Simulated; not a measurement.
# Cd2CaAs2, r2SCAN: a self-consistent calculation at fixed positions

Program: an electronic-structure code (development build), plane waves with its own PAW datasets. The cell is a known structure type with other elements put in, then strained and with its atoms displaced. It was generated, and needn't be a real material.

## Input

Lengths are in Å, energies in eV and positions fractional. Keys for the starting density, mixing and convergence are left out.

```yaml
crystal:
  lattice:
    - [2.131465, 3.514923, -0.111997]
    - [-2.252493, 3.584798, -0.048034]
    - [-0.105151, -0.151887, 7.245421]
  atoms:
    - { symbol: Cd, position: [0.25891, 0.332886, 0.658805] }
    - { symbol: Cd, position: [0.68721, 0.650012, 0.362432] }
    - { symbol: Ca, position: [0.959752, 0.950217, 0.008342] }
    - { symbol: As, position: [0.354371, 0.330964, 0.261642] }
    - { symbol: As, position: [0.693011, 0.614933, 0.765939] }
kpoints:
  mp_grid: { grid: [5, 5, 3], shift: [0.5, 0.0, 0.0] }
magnetization:
  spin_polarized: false
scf:
  occupations: { method: cold, width: 0.226 }
  lower_state_search: "off"
hamiltonian:
  pseudopotentials: { kind: paw }
  xc: r2scan
basis:
  ecutwfc: 500
```

## Result

- Free energy: -28089.6378 eV per cell, -5617.9276 eV per atom (its zero depends on the PAW datasets)
- Energy extrapolated to zero smearing: -28089.6378 eV per cell
- Valence electrons: 80
- k-points at the start of the run: 38
- Spin: not polarised

Electrons near each atom are the smooth valence density's integral over a sphere (radii in Å: Cd 1.40, Ca 1.40, As 1.40). The spheres may overlap, only waves up to 11 Å⁻¹ are summed, and the values aren't ionic charges.

| Atom | Electrons |
|---|---|
| Cd 1 | 18.97 |
| Cd 2 | 18.93 |
| Ca 3 | 8.46 |
| As 4 | 14.35 |
| As 5 | 14.46 |

Long-wave Fourier components of the smooth valence density, as its integral over the cell times exp(-iG·r), in electrons:

| h k l | d, Å | Re | Im |
|---|---|---|---|
| 0 0 1 | 7.238 | -12.9 | 0.98 |
| 0 1 0 | 3.785 | -24.7 | -1.32 |
| 1 0 0 | 3.672 | -11.3 | 2.19 |
| 0 0 2 | 3.619 | -24.5 | 4.40 |
| 1 1 0 | 3.546 | -23.3 | -1.34 |
| 0 1 1 | 3.357 | 17.5 | -0.23 |
| 0 1 -1 | 3.350 | 11.9 | 5.21 |
| 1 0 -1 | 3.340 | 6.47 | -3.70 |
| 1 1 -1 | 3.241 | 11.9 | 9.34 |
| 1 0 1 | 3.212 | 13.2 | 8.18 |
| 1 1 1 | 3.130 | 19.7 | 0.90 |
| 1 0 -2 | 2.642 | 37.5 | 9.27 |
| 0 1 2 | 2.619 | 0.21 | 2.23 |
| 0 1 -2 | 2.612 | 38.6 | 10.3 |

This state isn't known to be the ground state.
